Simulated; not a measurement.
# Mo4S8Ga, PBE: a self-consistent calculation at fixed positions

Program: an electronic-structure code (development build), plane waves with its own PAW datasets. The cell is a slab in vacuum. It was generated, and needn't be a real material.

## Input

Lengths are in Å, energies in eV and positions fractional. Keys for the starting density, mixing and convergence are left out.

```yaml
crystal:
  lattice:
    - [6.834895, 0.0, 0.0]
    - [-0.026521, -6.865878, 0.0]
    - [0.0, 0.0, 15.254191]
  atoms:
    - { symbol: Mo, position: [0.533704, 0.251084, 0.092397] }
    - { symbol: Mo, position: [0.957229, 0.262312, 0.091668] }
    - { symbol: Mo, position: [0.762623, 0.450943, 0.22276] }
    - { symbol: Mo, position: [0.757502, 0.03729, 0.219945] }
    - { symbol: S, position: [0.015652, 0.251545, 0.245338] }
    - { symbol: S, position: [0.491222, 0.255467, 0.244423] }
    - { symbol: S, position: [0.750709, 0.98239, 0.069997] }
    - { symbol: S, position: [0.749781, 0.50909, 0.074826] }
    - { symbol: S, position: [0.519056, 0.762995, 0.244416] }
    - { symbol: S, position: [0.980042, 0.759989, 0.240098] }
    - { symbol: S, position: [0.238145, 0.469063, 0.069604] }
    - { symbol: S, position: [0.254619, 0.02495, 0.080378] }
    - { symbol: Ga, position: [0.264303, 0.759468, 0.158669] }
kpoints:
  mp_grid: { grid: [3, 3, 1], shift: [0.0, 0.0, 0.0] }
magnetization:
  spin_polarized: false
scf:
  occupations: { method: fermi_dirac }
  lower_state_search: "off"
hamiltonian:
  pseudopotentials: { kind: paw }
  xc: pbe
basis:
  ecutwfc: 420
```

## Result

- Free energy: -30830.2989 eV per cell, -2371.5615 eV per atom (its zero depends on the PAW datasets)
- Energy extrapolated to zero smearing: -30830.1757 eV per cell
- Valence electrons: 117
- k-points at the start of the run: 5
- Spin: not polarised

Electrons near each atom are the smooth valence density's integral over a sphere (radii in Å: Mo 1.40, S 1.32, Ga 1.40). The spheres may overlap, only waves up to 11 Å⁻¹ are summed, and the values aren't ionic charges.

| Atom | Electrons |
|---|---|
| Mo 1 | 12.87 |
| Mo 2 | 12.96 |
| Mo 3 | 12.97 |
| Mo 4 | 12.91 |
| S 5 | 5.64 |
| S 6 | 5.56 |
| S 7 | 5.51 |
| S 8 | 5.72 |
| S 9 | 5.40 |
| S 10 | 5.39 |
| S 11 | 5.39 |
| S 12 | 5.46 |
| Ga 13 | 12.41 |

Long-wave Fourier components of the smooth valence density, as the integral over the cell of the density times exp(-iG·r), in electrons:

| h k l | d, Å | Re | Im |
|---|---|---|---|
| 0 0 1 | 15.254 | 56.3 | -86.0 |
| 0 0 2 | 7.627 | -26.8 | -61.5 |
| 0 1 0 | 6.866 | 0.49 | -19.9 |
| 1 0 0 | 6.835 | 0.53 | 18.7 |
| 0 1 1 | 6.261 | -10.3 | -16.3 |
| 0 1 -1 | 6.261 | 9.75 | -14.4 |
| 1 0 1 | 6.237 | 17.0 | 2.37 |
| 1 0 -1 | 6.237 | -17.1 | 3.43 |
| 0 1 2 | 5.103 | -14.4 | -8.56 |
| 0 1 -2 | 5.103 | 11.5 | -7.72 |
| 1 0 2 | 5.090 | 2.11 | -14.0 |
| 1 0 -2 | 5.090 | -3.46 | -14.5 |
| 0 0 3 | 5.085 | -25.3 | -4.39 |
| 1 -1 0 | 4.853 | -19.4 | 0.58 |

This state isn't known to be the ground state.
